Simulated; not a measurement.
# Te4Au4I4, a composed functional: a self-consistent calculation at fixed positions

Program: an electronic-structure code (development build), plane waves with its own PAW datasets. The cell is strained, with displaced atoms. It was generated, and needn't be a real material.

## Input

Lengths are in Å, energies in eV and positions fractional. Keys for the starting density, mixing and convergence are left out.

```yaml
crystal:
  lattice:
    - [7.536849, -0.054738, 0.049373]
    - [-0.057068, 7.700009, -0.027478]
    - [-2.046909, -0.009894, 7.017491]
  atoms:
    - { symbol: Te, position: [0.67544, 0.130419, 0.970943] }
    - { symbol: Te, position: [0.31405, 0.659444, 0.520452] }
    - { symbol: Te, position: [0.313038, 0.850918, 0.993851] }
    - { symbol: Te, position: [0.672971, 0.341225, 0.501117] }
    - { symbol: Au, position: [0.456082, 0.115455, 0.25284] }
    - { symbol: Au, position: [0.530314, 0.65609, 0.302838] }
    - { symbol: Au, position: [0.50808, 0.877358, 0.771966] }
    - { symbol: Au, position: [0.461797, 0.349125, 0.721456] }
    - { symbol: I, position: [0.207665, 0.09385, 0.388526] }
    - { symbol: I, position: [0.841609, 0.603934, 0.142408] }
    - { symbol: I, position: [0.829604, 0.927352, 0.59476] }
    - { symbol: I, position: [0.16432, 0.395257, 0.874196] }
kpoints:
  mp_grid: { grid: [3, 3, 3], shift: [0.5, 0.0, 0.5] }
magnetization:
  spin_polarized: false
scf:
  occupations: { method: methfessel_paxton, width: 0.2544 }
  lower_state_search: "off"
hamiltonian:
  pseudopotentials: { kind: paw }
  xc: { exchange: r2scan, correlation: pbesol }
basis:
  ecutwfc: 500
```

## Result

- Free energy: -110877.6842 eV per cell, -9239.8070 eV per atom (its zero depends on the PAW datasets)
- Energy extrapolated to zero smearing: -110877.6900 eV per cell
- Valence electrons: 208
- k-points at the start of the run: 14
- Spin: not polarised

Electrons near each atom are the smooth valence density's integral over a sphere (radii in Å: Te 1.40, Au 1.40, I 1.40). The spheres may overlap, only waves up to 11 Å⁻¹ are summed, and the values aren't ionic charges.

| Atom | Electrons |
|---|---|
| Te 1 | 14.07 |
| Te 2 | 14.08 |
| Te 3 | 14.07 |
| Te 4 | 14.03 |
| Au 5 | 18.01 |
| Au 6 | 17.78 |
| Au 7 | 18.01 |
| Au 8 | 17.86 |
| I 9 | 15.25 |
| I 10 | 15.04 |
| I 11 | 15.03 |
| I 12 | 15.05 |

Long-wave Fourier components of the smooth valence density, as the integral over the cell of the density times exp(-iG·r), in electrons:

| h k l | d, Å | Re | Im |
|---|---|---|---|
| 0 1 0 | 7.699 | 10.6 | 0.18 |
| 1 0 0 | 7.248 | -64.2 | -7.21 |
| 0 0 1 | 7.031 | -10.7 | 3.17 |
| 1 0 -1 | 5.921 | 4.48 | 1.01 |
| 1 -1 0 | 5.320 | -10.1 | -2.01 |
| 1 1 0 | 5.236 | -7.54 | -0.25 |
| 0 1 -1 | 5.210 | -5.75 | 1.02 |
| 0 1 1 | 5.174 | 10.2 | 0.96 |
| 1 -1 -1 | 4.710 | 2.98 | 6.86 |
| 1 1 -1 | 4.678 | 3.20 | -9.45 |
| 1 0 1 | 4.472 | 10.4 | -3.28 |
| 1 -1 1 | 3.891 | -61.9 | -1.80 |
| 0 2 0 | 3.850 | -2.79 | -1.67 |
| 1 1 1 | 3.843 | -60.8 | 7.97 |

This state isn't known to be the ground state.
